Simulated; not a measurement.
# NaBiCs2Br6, PBE: a self-consistent calculation at fixed positions

Program: an electronic-structure code (development build), plane waves with its own PAW datasets. The cell is a known structure type with other elements put in, at an estimated volume. It was generated, and needn't be a real material.

## Input

Lengths are in Å, energies in eV and positions fractional. Keys for the starting density, mixing and convergence are left out.

```yaml
crystal:
  lattice:
    - [0.0, 5.643737, 5.643737]
    - [5.643737, 0.0, 5.643737]
    - [5.643737, 5.643737, 0.0]
  atoms:
    - { symbol: Na, position: [0.0, 0.0, 0.0] }
    - { symbol: Bi, position: [0.5, 0.5, 0.5] }
    - { symbol: Cs, position: [0.25, 0.25, 0.25] }
    - { symbol: Cs, position: [0.75, 0.75, 0.75] }
    - { symbol: Br, position: [0.7477, 0.2523, 0.2523] }
    - { symbol: Br, position: [0.2523, 0.7477, 0.2523] }
    - { symbol: Br, position: [0.2523, 0.7477, 0.7477] }
    - { symbol: Br, position: [0.7477, 0.2523, 0.7477] }
    - { symbol: Br, position: [0.2523, 0.2523, 0.7477] }
    - { symbol: Br, position: [0.7477, 0.7477, 0.2523] }
kpoints:
  mp_grid: { grid: [3, 3, 3], shift: [0.0, 0.0, 0.0] }
magnetization:
  spin_polarized: false
scf:
  occupations: { method: fermi_dirac }
  lower_state_search: "off"
hamiltonian:
  pseudopotentials: { kind: paw }
  xc: pbe
total_charge: 1
basis:
  ecutwfc: 420
```

## Result

- Free energy: -41939.9814 eV per cell, -4193.9981 eV per atom (its zero depends on the PAW datasets)
- Energy extrapolated to zero smearing: -41939.8819 eV per cell
- Valence electrons: 83
- k-points at the start of the run: 4
- Spin: not polarised

Electrons near each atom are the smooth valence density's integral over a sphere (radii in Å: Na 1.40, Bi 1.40, Cs 1.40, Br 1.40). The spheres may overlap, only waves up to 11 Å⁻¹ are summed, and the values aren't ionic charges.

| Atom | Electrons |
|---|---|
| Na 1 | 8.28 |
| Bi 2 | 12.57 |
| Cs 3 | 6.66 |
| Cs 4 | 6.66 |
| Br 5 | 6.03 |
| Br 6 | 6.03 |
| Br 7 | 6.03 |
| Br 8 | 6.03 |
| Br 9 | 6.03 |
| Br 10 | 6.03 |

Long-wave Fourier components of the smooth valence density, as its integral over the cell times exp(-iG·r), in electrons:

| h k l | d, Å | Re | Im |
|---|---|---|---|
| 0 0 1 | 6.517 | -4.93 | 0.00 |
| 0 1 0 | 6.517 | -4.93 | 0.00 |
| 1 0 0 | 6.517 | -4.93 | 0.00 |
| 1 1 1 | 6.517 | -4.93 | 0.00 |
| 0 1 1 | 5.644 | 18.2 | 0.00 |
| 1 0 1 | 5.644 | 18.2 | 0.00 |
| 1 1 0 | 5.644 | 18.2 | 0.00 |
| 0 1 -1 | 3.991 | 17.8 | 0.00 |
| 1 0 -1 | 3.991 | 17.8 | 0.00 |
| 1 1 2 | 3.991 | 17.8 | 0.00 |
| 1 2 1 | 3.991 | 17.8 | 0.00 |
| 1 -1 0 | 3.991 | 17.8 | 0.00 |
| 2 1 1 | 3.991 | 17.8 | 0.00 |
| 0 1 2 | 3.403 | -1.73 | 0.00 |

This state isn't known to be the ground state.
